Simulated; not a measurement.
# C2Cl6F6Si2, r2SCAN: a self-consistent calculation at fixed positions

Program: an electronic-structure code (development build), plane waves with its own PAW datasets. The cell is a slab in vacuum. It was generated, and needn't be a real material.

## Input

Lengths are in Å, energies in eV and positions fractional. Keys for the starting density, mixing and convergence are left out.

```yaml
crystal:
  lattice:
    - [7.497432, 0.0, 0.0]
    - [0.307881, 6.294978, 0.0]
    - [0.0, 0.0, 23.29009359]
  atoms:
    - { symbol: C, position: [0.449922, 0.255483, 0.48649373] }
    - { symbol: C, position: [0.786255, 0.75634, 0.57739547] }
    - { symbol: Cl, position: [0.045017, 0.175571, 0.47225094] }
    - { symbol: Cl, position: [0.722059, 0.807885, 0.3928571] }
    - { symbol: Cl, position: [0.230964, 0.85283, 0.59665569] }
    - { symbol: Cl, position: [0.327174, 0.204013, 0.36496204] }
    - { symbol: F, position: [0.477492, 0.059167, 0.49283428] }
    - { symbol: F, position: [0.796707, 0.029279, 0.57514551] }
    - { symbol: Cl, position: [0.230018, 0.637153, 0.4303725] }
    - { symbol: Cl, position: [0.028583, 0.400784, 0.63503796] }
    - { symbol: Si, position: [0.267305, 0.314604, 0.43985335] }
    - { symbol: Si, position: [0.016239, 0.711109, 0.63473554] }
    - { symbol: F, position: [0.444264, 0.362308, 0.53987746] }
    - { symbol: F, position: [0.664106, 0.744036, 0.60278572] }
    - { symbol: F, position: [0.822193, 0.694079, 0.52830699] }
    - { symbol: F, position: [0.607187, 0.321209, 0.46419749] }
kpoints:
  mp_grid: { grid: [3, 3, 1], shift: [0.0, 0.0, 0.0] }
magnetization:
  spin_polarized: false
scf:
  occupations: { method: gaussian, width: 0.0917 }
  lower_state_search: "off"
hamiltonian:
  pseudopotentials: { kind: paw }
  xc: r2scan
efield:
  axis: 3
  dipole_correction: true
  amplitude: 0.217
basis:
  ecutwfc: 500
```

## Result

- Free energy: -13139.3425 eV per cell, -821.2089 eV per atom (its zero depends on the PAW datasets)
- Energy extrapolated to zero smearing: -13139.2947 eV per cell
- Valence electrons: 100
- k-points at the start of the run: 5
- Spin: not polarised

Electrons near each atom are the smooth valence density's integral over a sphere (radii in Å: C 1.06, Cl 1.28, F 0.96, Si 1.40). The spheres may overlap, only waves up to 11 Å⁻¹ are summed, and the values aren't ionic charges.

| Atom | Electrons |
|---|---|
| C 1 | 5.79 |
| C 2 | 6.66 |
| Cl 3 | 6.28 |
| Cl 4 | 5.96 |
| Cl 5 | 6.24 |
| Cl 6 | 6.38 |
| F 7 | 6.98 |
| F 8 | 6.66 |
| Cl 9 | 6.29 |
| Cl 10 | 6.33 |
| Si 11 | 4.82 |
| Si 12 | 3.77 |
| F 13 | 6.82 |
| F 14 | 7.18 |
| F 15 | 6.95 |
| F 16 | 6.86 |

Long-wave Fourier components of the smooth valence density, as the integral over the cell of the density times exp(-iG·r), in electrons:

| h k l | d, Å | Re | Im |
|---|---|---|---|
| 0 0 1 | 23.290 | -86.1 | 6.71 |
| 0 0 2 | 11.645 | 52.3 | -9.94 |
| 0 0 3 | 7.763 | -16.2 | 8.45 |
| 1 0 0 | 7.489 | -6.87 | 3.61 |
| 1 0 1 | 7.129 | 1.15 | 4.46 |
| 1 0 -1 | 7.129 | 15.6 | -12.9 |
| 1 0 2 | 6.299 | 0.70 | -5.99 |
| 1 0 -2 | 6.299 | -23.5 | 16.1 |
| 0 1 0 | 6.295 | 2.70 | -1.48 |
| 0 1 1 | 6.077 | -11.9 | 1.64 |
| 0 1 -1 | 6.077 | 6.23 | 4.04 |
| 0 0 4 | 5.822 | -6.78 | -3.57 |
| 0 1 2 | 5.538 | 17.0 | -6.94 |
| 0 1 -2 | 5.538 | -11.5 | -6.60 |

This state isn't known to be the ground state.
